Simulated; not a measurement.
# KNbO3, HSE06: a self-consistent calculation at fixed positions

Program: an electronic-structure code (development build), plane waves with its own PAW datasets. The cell is strained, with displaced atoms. It was generated, and needn't be a real material.

## Input

Lengths are in Å, energies in eV and positions fractional. Keys for the starting density, mixing and convergence are left out.

```yaml
crystal:
  lattice:
    - [4.085176, 0.002811, -0.003938]
    - [0.002771, 3.989157, -0.021466]
    - [-0.011072, -0.021625, 4.068608]
  atoms:
    - { symbol: K, position: [0.884448, 0.996464, 0.888332] }
    - { symbol: Nb, position: [0.433397, 0.468851, 0.364129], spin: 1.0 }
    - { symbol: O, position: [0.393892, 0.009706, 0.373956] }
    - { symbol: O, position: [0.401908, 0.503086, 0.896857] }
    - { symbol: O, position: [0.88094, 0.503082, 0.378758] }
kpoints:
  mp_grid: { grid: [3, 3, 3], shift: [0, 0, 0] }
magnetization:
  spin_polarized: true
scf:
  occupations: { method: fermi_dirac, width: 0.0555 }
hamiltonian:
  pseudopotentials: { kind: paw }
  xc: hse06
basis:
  ecutwfc: 420
```

## Result

The hybrid ran on the mesh above. Its free energy and density were then corrected to a 5×5×5 mesh, by adding the change that a PBE run showed between the two meshes.

- Free energy: -7799.7983 eV per cell, -1559.9597 eV per atom (its zero depends on the PAW datasets)
- Valence electrons: 40
- k-points at the start of the run: 14
- Spin: collinear, with every site's spin moment under 0.01 μB

Electrons near each atom are the smooth valence density's integral over a sphere (radii in Å: K 1.40, Nb 1.40, O 0.95). The spheres may overlap, only waves up to 11 Å⁻¹ are summed, and the values aren't ionic charges.

| Atom | Electrons |
|---|---|
| K 1 | 7.91 |
| Nb 2 | 12.10 |
| O 3 | 5.82 |
| O 4 | 5.78 |
| O 5 | 5.80 |

Long-wave Fourier components of the smooth valence density, as the integral over the cell of the density times exp(-iG·r), in electrons:

| h k l | d, Å | Re | Im |
|---|---|---|---|
| 1 0 0 | 4.085 | -7.65 | -1.93 |
| 0 0 1 | 4.068 | -4.00 | -6.52 |
| 0 1 0 | 3.989 | -7.19 | -1.65 |
| 1 0 -1 | 2.888 | 6.09 | -2.98 |
| 1 0 1 | 2.877 | 1.44 | 6.55 |
| 0 1 -1 | 2.864 | 5.45 | -3.88 |
| 1 1 0 | 2.856 | 5.35 | 3.89 |
| 1 -1 0 | 2.852 | 6.88 | 1.04 |
| 0 1 1 | 2.833 | 3.01 | 6.02 |
| 1 1 -1 | 2.349 | 10.2 | 0.37 |
| 1 -1 1 | 2.341 | -0.32 | 10.4 |
| 1 -1 -1 | 2.330 | 10.9 | 2.68 |
| 1 1 1 | 2.326 | 2.08 | 9.73 |
| 2 0 0 | 2.043 | 4.92 | 15.1 |

This state isn't known to be the ground state.
